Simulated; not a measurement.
# PtHfTe3, a composed functional: a self-consistent calculation at fixed positions

Program: an electronic-structure code (development build), plane waves with its own PAW datasets. The cell is a known structure type with other elements put in, then strained and with its atoms displaced. It was generated, and needn't be a real material.

## Input

Lengths are in Å, energies in eV and positions fractional. Keys for the starting density, mixing and convergence are left out.

```yaml
crystal:
  lattice:
    - [3.471093, 6.060075, -0.001389]
    - [-3.491389, 6.071793, 0.012182]
    - [-0.013685, 0.006284, 7.050119]
  atoms:
    - { symbol: Pt, position: [0.342749, 0.352984, 0.481702] }
    - { symbol: Hf, position: [0.026542, 0.947953, 0.35117] }
    - { symbol: Te, position: [0.020021, 0.616517, 0.209678] }
    - { symbol: Te, position: [0.367198, 0.976228, 0.255956] }
    - { symbol: Te, position: [0.665253, 0.353064, 0.227225] }
kpoints:
  mp_grid: { grid: [2, 2, 2], shift: [0, 0, 0] }
magnetization:
  spin_polarized: false
scf:
  occupations: { method: fermi_dirac }
hamiltonian:
  pseudopotentials: { kind: paw }
  xc:
    exchange: pbe
    correlation: pbe
    exx: { coeff: 0.17, omega: 0.135 }
basis:
  ecutwfc: 420
```

## Result

The hybrid ran on the mesh above. Its free energy and density were then corrected to a 3×3×3 mesh, by adding the change that a PBE run showed between the two meshes.

- Free energy: -49191.9641 eV per cell, -9838.3928 eV per atom (its zero depends on the PAW datasets)
- Valence electrons: 92
- k-points at the start of the run: 8
- Spin: not polarised

Electrons near each atom are the smooth valence density's integral over a sphere (radii in Å: Pt 1.40, Hf 1.40, Te 1.40). The spheres may overlap, only waves up to 11 Å⁻¹ are summed, and the values aren't ionic charges.

| Atom | Electrons |
|---|---|
| Pt 1 | 16.67 |
| Hf 2 | 23.96 |
| Te 3 | 14.14 |
| Te 4 | 14.12 |
| Te 5 | 13.99 |

Long-wave Fourier components of the smooth valence density, as its integral over the cell times exp(-iG·r), in electrons:

| h k l | d, Å | Re | Im |
|---|---|---|---|
| 0 0 1 | 7.050 | -25.1 | -63.5 |
| 1 1 0 | 6.066 | 14.4 | 15.8 |
| 0 1 0 | 6.047 | 7.24 | -4.90 |
| 1 0 0 | 6.030 | 11.3 | -17.1 |
| 1 1 1 | 4.602 | -5.83 | -26.8 |
| 0 1 1 | 4.600 | -2.71 | -3.44 |
| 1 1 -1 | 4.594 | -9.26 | 1.18 |
| 1 0 -1 | 4.588 | 2.49 | 28.9 |
| 0 1 -1 | 4.580 | -11.2 | 19.2 |
| 1 0 1 | 4.577 | -6.38 | 1.91 |
| 0 0 2 | 3.525 | -23.7 | 14.2 |
| 1 2 0 | 3.502 | 16.2 | -22.9 |
| 2 1 0 | 3.492 | 17.9 | 25.7 |
| 1 -1 0 | 3.481 | 7.78 | -30.6 |

This state isn't known to be the ground state.
